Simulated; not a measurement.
# Cu2N2, PBE +U: a self-consistent calculation at fixed positions

Program: an electronic-structure code (development build), plane waves with its own PAW datasets. The cell is a known structure type with other elements put in, at an estimated volume. It was generated, and needn't be a real material.

## Input

Lengths are in Å, energies in eV and positions fractional. Keys for the starting density, mixing and convergence are left out.

```yaml
crystal:
  lattice:
    - [2.0402947, 2.0402947, 0.0]
    - [-2.0402947, 2.0402947, 0.0]
    - [0.0, 0.0, 4.08058941]
  atoms:
    - { symbol: Cu, position: [0.0, 0.0, 0.0], spin: 1.0 }
    - { symbol: Cu, position: [0.5, 0.5, 0.5], spin: 1.0 }
    - { symbol: "N", position: [0.0, 0.0, 0.5] }
    - { symbol: "N", position: [0.5, 0.5, 0.0] }
kpoints:
  mp_grid: { grid: [6, 6, 5], shift: [0.5, 0.5, 0.5] }
magnetization:
  spin_polarized: true
scf:
  occupations: { method: gaussian, width: 0.0217 }
hamiltonian:
  pseudopotentials: { kind: paw }
  xc: pbe
  hubbard:
    sites: [{ species: Cu, l: d, u_eff: 2.85 }]
    projectors: all-electron-ortho-atomic
basis:
  ecutwfc: 420
```

## Result

- Free energy: -14012.4438 eV per cell, -3503.1110 eV per atom (its zero depends on the PAW datasets)
- Energy extrapolated to zero smearing: -14012.4437 eV per cell
- Valence electrons: 48
- k-points at the start of the run: 18
- Spin: collinear
- Total spin moment of the cell: about -0.2 μB

Electrons near each atom are the smooth valence density's integral over a sphere (radii in Å: Cu 1.40, N 1.02). The spheres may overlap, only waves up to 11 Å⁻¹ are summed, and the values aren't ionic charges. The spin moments are the program's own, from other spheres that don't overlap.

| Atom | Electrons | Spin moment, μB |
|---|---|---|
| Cu 1 | 19.38 | -0.03 |
| Cu 2 | 19.38 | -0.03 |
| N 3 | 4.85 | -0.05 |
| N 4 | 4.85 | -0.05 |

Long-wave Fourier components of the smooth valence density, as its integral over the cell times exp(-iG·r), in electrons:

| h k l | d, Å | Re | Im |
|---|---|---|---|
| 0 1 1 | 2.356 | 20.3 | 0.00 |
| 0 1 -1 | 2.356 | 20.3 | 0.00 |
| 1 0 1 | 2.356 | 20.3 | 0.00 |
| 1 0 -1 | 2.356 | 20.3 | 0.00 |
| 0 0 2 | 2.040 | 27.3 | 0.00 |
| 1 1 0 | 2.040 | 27.3 | 0.00 |
| 1 -1 0 | 2.040 | 27.3 | 0.00 |
| 1 1 2 | 1.443 | 18.2 | 0.00 |
| 1 1 -2 | 1.443 | 18.2 | 0.00 |
| 1 -1 2 | 1.443 | 18.2 | 0.00 |
| 1 -1 -2 | 1.443 | 18.2 | 0.00 |
| 0 2 0 | 1.443 | 18.2 | 0.00 |
| 2 0 0 | 1.443 | 18.2 | 0.00 |
| 0 1 3 | 1.230 | 12.0 | 0.00 |

This state isn't known to be the ground state.
